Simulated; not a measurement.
# Fe2Zr4, LDA with spin-orbit coupling: a self-consistent calculation at fixed positions

Program: an electronic-structure code (development build), plane waves with its own PAW datasets. The cell matches entry 1523794 of the Crystallography Open Database, at 1.042 times its volume per atom.

## Input

Lengths are in Å, energies in eV and positions fractional. Keys for the starting density, mixing and convergence are left out.

```yaml
crystal:
  lattice:
    - [-3.23674706, 3.23674706, 2.83677941]
    - [3.23674706, -3.23674706, 2.83677941]
    - [3.23674706, 3.23674706, -2.83677941]
  atoms:
    - { symbol: Fe, position: [0.25, 0.25, 0.0], spin: 4, spin_axis: [0.60104, 0.60104, -0.52677] }
    - { symbol: Fe, position: [0.75, 0.75, 0.0], spin: 4, spin_axis: [0.60104, 0.60104, -0.52677] }
    - { symbol: Zr, position: [0.6728, 0.1728, 0.8456] }
    - { symbol: Zr, position: [0.1728, 0.3272, 0.5] }
    - { symbol: Zr, position: [0.3272, 0.8272, 0.1544] }
    - { symbol: Zr, position: [0.8272, 0.6728, 0.5] }
kpoints:
  mp_grid: { grid: [4, 4, 4], shift: [0.0, 0.0, 0.0] }
magnetization:
  noncollinear: true
  spin_orbit: true
scf:
  occupations: { method: fermi_dirac }
hamiltonian:
  pseudopotentials: { kind: paw_fr }
  xc: lda
basis:
  ecutwfc: 420
```

## Result

- Free energy: -25154.0454 eV per cell, -4192.3409 eV per atom (its zero depends on the PAW datasets)
- Energy extrapolated to zero smearing: -25153.9136 eV per cell
- Valence electrons: 80
- k-points at the start of the run: 24
- Spin: spinor wavefunctions, with every site's spin moment under 0.01 μB

Electrons near each atom are the smooth valence density's integral over a sphere (radii in Å: Fe 1.40, Zr 1.40). The spheres may overlap, only waves up to 11 Å⁻¹ are summed, and the values aren't ionic charges.

| Atom | Electrons |
|---|---|
| Fe 1 | 15.84 |
| Fe 2 | 15.84 |
| Zr 3 | 10.03 |
| Zr 4 | 10.03 |
| Zr 5 | 10.03 |
| Zr 6 | 10.03 |

Long-wave Fourier components of the smooth valence density, as its integral over the cell times exp(-iG·r), in electrons:

| h k l | d, Å | Re | Im |
|---|---|---|---|
| 0 0 1 | 4.577 | 20.1 | 0.00 |
| 1 -1 0 | 4.577 | 20.1 | 0.00 |
| 1 -1 1 | 3.237 | 9.41 | 0.00 |
| 1 -1 -1 | 3.237 | 9.41 | 0.00 |
| 1 1 -1 | 2.837 | -0.20 | 0.00 |
| 0 1 1 | 2.579 | 14.1 | 0.00 |
| 0 1 -2 | 2.579 | -14.1 | 0.00 |
| 1 0 1 | 2.579 | -14.1 | 0.00 |
| 1 0 -2 | 2.579 | 14.1 | 0.00 |
| 1 -2 0 | 2.579 | -14.1 | 0.00 |
| 1 -2 1 | 2.579 | 14.1 | 0.00 |
| 2 -1 0 | 2.579 | 14.1 | 0.00 |
| 2 -1 -1 | 2.579 | -14.1 | 0.00 |
| 0 2 -1 | 2.411 | -23.4 | 0.00 |

This state isn't known to be the ground state.
